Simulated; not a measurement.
# Eu4, PBE: a self-consistent calculation at fixed positions

Program: an electronic-structure code (development build), plane waves with its own PAW datasets. The cell is a known structure type with other elements put in, at an estimated volume. It was generated, and needn't be a real material.

## Input

Lengths are in Å, energies in eV and positions fractional. Keys for the starting density, mixing and convergence are left out.

```yaml
crystal:
  lattice:
    - [3.72644515, 0.0, 0.0]
    - [-1.86322258, 3.22719735, 0.0]
    - [0.0, 0.0, 12.07712102]
  atoms:
    - { symbol: Eu, position: [0.3333, 0.6667, 0.25] }
    - { symbol: Eu, position: [0.6666, 0.3333, 0.75] }
    - { symbol: Eu, position: [0.0, 0.0, 0.0] }
    - { symbol: Eu, position: [0.0, 0.0, 0.5] }
kpoints:
  mp_grid: { grid: [6, 6, 2], shift: [0.0, 0.0, 0.5] }
magnetization:
  spin_polarized: true
scf:
  occupations: { method: fermi_dirac }
hamiltonian:
  pseudopotentials: { kind: paw }
  xc: pbe
basis:
  ecutwfc: 420
```

## Result

- Free energy: -35065.9499 eV per cell, -8766.4875 eV per atom (its zero depends on the PAW datasets)
- Energy extrapolated to zero smearing: -35065.8154 eV per cell
- Valence electrons: 68
- k-points at the start of the run: 13
- Spin: collinear
- Total spin moment of the cell: about 29.8 μB

Electrons near each atom are the smooth valence density's integral over a sphere (radii in Å: Eu 1.40). The spheres may overlap, only waves up to 11 Å⁻¹ are summed, and the values aren't ionic charges. The spin moments are the program's own, from other spheres that don't overlap.

| Atom | Electrons | Spin moment, μB |
|---|---|---|
| Eu 1 | 14.83 | 7.10 |
| Eu 2 | 14.83 | 7.10 |
| Eu 3 | 14.83 | 7.11 |
| Eu 4 | 14.83 | 7.11 |

Long-wave Fourier components of the smooth valence density, as its integral over the cell times exp(-iG·r), in electrons:

| h k l | d, Å | Re | Im |
|---|---|---|---|
| 0 1 0 | 3.227 | 10.3 | 0.00 |
| 1 0 0 | 3.227 | 10.3 | 0.00 |
| 1 -1 0 | 3.227 | 10.3 | 0.00 |
| 0 1 1 | 3.118 | 17.3 | 0.00 |
| 0 1 -1 | 3.118 | -17.3 | 0.00 |
| 1 0 1 | 3.118 | -17.3 | -0.01 |
| 1 0 -1 | 3.118 | 17.3 | 0.01 |
| 1 -1 1 | 3.118 | 17.3 | 0.01 |
| 1 -1 -1 | 3.118 | -17.3 | -0.01 |
| 0 0 4 | 3.019 | 38.9 | 0.00 |
| 0 1 2 | 2.846 | 27.7 | 0.00 |
| 0 1 -2 | 2.846 | 27.7 | 0.00 |
| 1 0 2 | 2.846 | 27.7 | 0.00 |
| 1 0 -2 | 2.846 | 27.7 | 0.00 |

This state isn't known to be the ground state.
